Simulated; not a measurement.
# O2Br2F2, a composed functional: a self-consistent calculation at fixed positions

Program: an electronic-structure code (development build), plane waves with its own PAW datasets. The cell is a known structure type with other elements put in, at an estimated volume. It was generated, and needn't be a real material.

## Input

Lengths are in Å, energies in eV and positions fractional. Keys for the starting density, mixing and convergence are left out.

```yaml
crystal:
  lattice:
    - [3.872319, 0.0, 0.0]
    - [0.0, 3.872319, 0.0]
    - [0.0, 0.0, 6.391732]
  atoms:
    - { symbol: O, position: [0.25, 0.25, 0.1911] }
    - { symbol: O, position: [0.75, 0.75, 0.8089] }
    - { symbol: Br, position: [0.25, 0.25, 0.6497] }
    - { symbol: Br, position: [0.75, 0.75, 0.3503] }
    - { symbol: F, position: [0.75, 0.25, 0.0] }
    - { symbol: F, position: [0.25, 0.75, 0.0] }
kpoints:
  mp_grid: { grid: [5, 5, 3], shift: [0.0, 0.0, 0.0] }
magnetization:
  spin_polarized: false
scf:
  occupations: { method: fermi_dirac }
  lower_state_search: "off"
hamiltonian:
  pseudopotentials: { kind: paw }
  xc: { exchange: { b88: 0.35, slater: 0.65 }, correlation: pbe }
basis:
  ecutwfc: 420
```

## Result

- Free energy: -8084.3774 eV per cell, -1347.3962 eV per atom (its zero depends on the PAW datasets)
- Energy extrapolated to zero smearing: -8084.1785 eV per cell
- Valence electrons: 40
- k-points at the start of the run: 12
- Spin: not polarised

Electrons near each atom are the smooth valence density's integral over a sphere (radii in Å: O 0.95, Br 1.40, F 0.96). The spheres may overlap, only waves up to 11 Å⁻¹ are summed, and the values aren't ionic charges.

| Atom | Electrons |
|---|---|
| O 1 | 5.01 |
| O 2 | 5.01 |
| Br 3 | 5.55 |
| Br 4 | 5.55 |
| F 5 | 6.37 |
| F 6 | 6.37 |

Long-wave Fourier components of the smooth valence density, as its integral over the cell times exp(-iG·r), in electrons:

| h k l | d, Å | Re | Im |
|---|---|---|---|
| 0 0 1 | 6.392 | 10.7 | 0.00 |
| 0 1 1 | 3.312 | -3.23 | 0.00 |
| 0 1 -1 | 3.312 | 3.23 | 0.00 |
| 1 0 1 | 3.312 | -3.23 | 0.00 |
| 1 0 -1 | 3.312 | 3.23 | 0.00 |
| 0 0 2 | 3.196 | 2.80 | 0.00 |
| 1 1 0 | 2.738 | -2.12 | 0.00 |
| 1 -1 0 | 2.738 | 2.12 | 0.00 |
| 1 1 1 | 2.517 | 9.06 | 0.00 |
| 1 1 -1 | 2.517 | 9.06 | 0.00 |
| 1 -1 1 | 2.517 | -9.06 | 0.00 |
| 1 -1 -1 | 2.517 | -9.06 | 0.00 |
| 0 1 2 | 2.465 | -8.00 | 0.00 |
| 0 1 -2 | 2.465 | 8.00 | 0.00 |

This state isn't known to be the ground state.
